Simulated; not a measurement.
# B4COCl5, PBE: a self-consistent calculation at fixed positions

Program: an electronic-structure code (development build), plane waves with its own PAW datasets. The cell is a crystal's, with a point defect. It was generated, and needn't be a real material.

## Input

Lengths are in Å, energies in eV and positions fractional. Keys for the starting density, mixing and convergence are left out.

```yaml
crystal:
  lattice:
    - [5.492131, 3.128631, 2.438512]
    - [-5.469492, 3.051128, 2.487253]
    - [-0.0558, -6.225872, 2.52158]
  atoms:
    - { symbol: B, position: [0.306511, 0.301393, 0.306639] }
    - { symbol: B, position: [0.314943, 0.315081, 0.066156] }
    - { symbol: B, position: [0.068185, 0.317596, 0.318284] }
    - { symbol: B, position: [0.320619, 0.067275, 0.316566] }
    - { symbol: C, position: [0.496302, 0.503523, 0.498894] }
    - { symbol: O, position: [0.648941, 0.650889, 0.649255] }
    - { symbol: Cl, position: [0.117172, 0.121886, 0.797373] }
    - { symbol: Cl, position: [0.797575, 0.11554, 0.119049] }
    - { symbol: Cl, position: [0.538879, 0.54003, 0.083976] }
    - { symbol: Cl, position: [0.077531, 0.537883, 0.535612] }
    - { symbol: Cl, position: [0.534758, 0.078934, 0.54056] }
kpoints:
  mp_grid: { grid: [3, 3, 3], shift: [0.5, 0.5, 0.0] }
magnetization:
  spin_polarized: false
scf:
  occupations: { method: fermi_dirac }
  lower_state_search: "off"
hamiltonian:
  pseudopotentials: { kind: paw }
  xc: pbe
basis:
  ecutwfc: 420
```

## Result

- Free energy: -6841.0372 eV per cell, -621.9125 eV per atom (its zero depends on the PAW datasets)
- Energy extrapolated to zero smearing: -6840.9689 eV per cell
- Valence electrons: 57
- k-points at the start of the run: 14
- Spin: not polarised

Electrons near each atom are the smooth valence density's integral over a sphere (radii in Å: B 1.15, C 1.06, O 0.95, Cl 1.28). The spheres may overlap, only waves up to 11 Å⁻¹ are summed, and the values aren't ionic charges.

| Atom | Electrons |
|---|---|
| B 1 | 4.07 |
| B 2 | 3.52 |
| B 3 | 3.43 |
| B 4 | 2.96 |
| C 5 | 5.20 |
| O 6 | 6.03 |
| Cl 7 | 6.39 |
| Cl 8 | 6.38 |
| Cl 9 | 6.39 |
| Cl 10 | 6.36 |
| Cl 11 | 6.35 |

Long-wave Fourier components of the smooth valence density, as its integral over the cell times exp(-iG·r), in electrons:

| h k l | d, Å | Re | Im |
|---|---|---|---|
| 0 0 1 | 5.852 | -7.44 | -1.75 |
| 0 1 0 | 5.838 | -4.69 | -10.9 |
| 1 0 0 | 5.823 | -7.32 | -1.66 |
| 1 -1 0 | 5.480 | 11.4 | 5.30 |
| 1 0 -1 | 5.436 | 3.30 | 0.08 |
| 0 1 -1 | 5.370 | 11.2 | -5.17 |
| 1 -1 -1 | 4.032 | 5.56 | 0.50 |
| 1 -1 1 | 3.969 | 10.9 | 5.76 |
| 1 1 -1 | 3.927 | 5.30 | 0.00 |
| 0 1 1 | 3.483 | -1.92 | -2.50 |
| 1 0 1 | 3.460 | 1.18 | 3.82 |
| 1 1 0 | 3.443 | -2.48 | -2.71 |
| 1 -2 0 | 3.231 | -10.1 | -2.13 |
| 2 -1 0 | 3.224 | -10.5 | 3.10 |

This state isn't known to be the ground state.
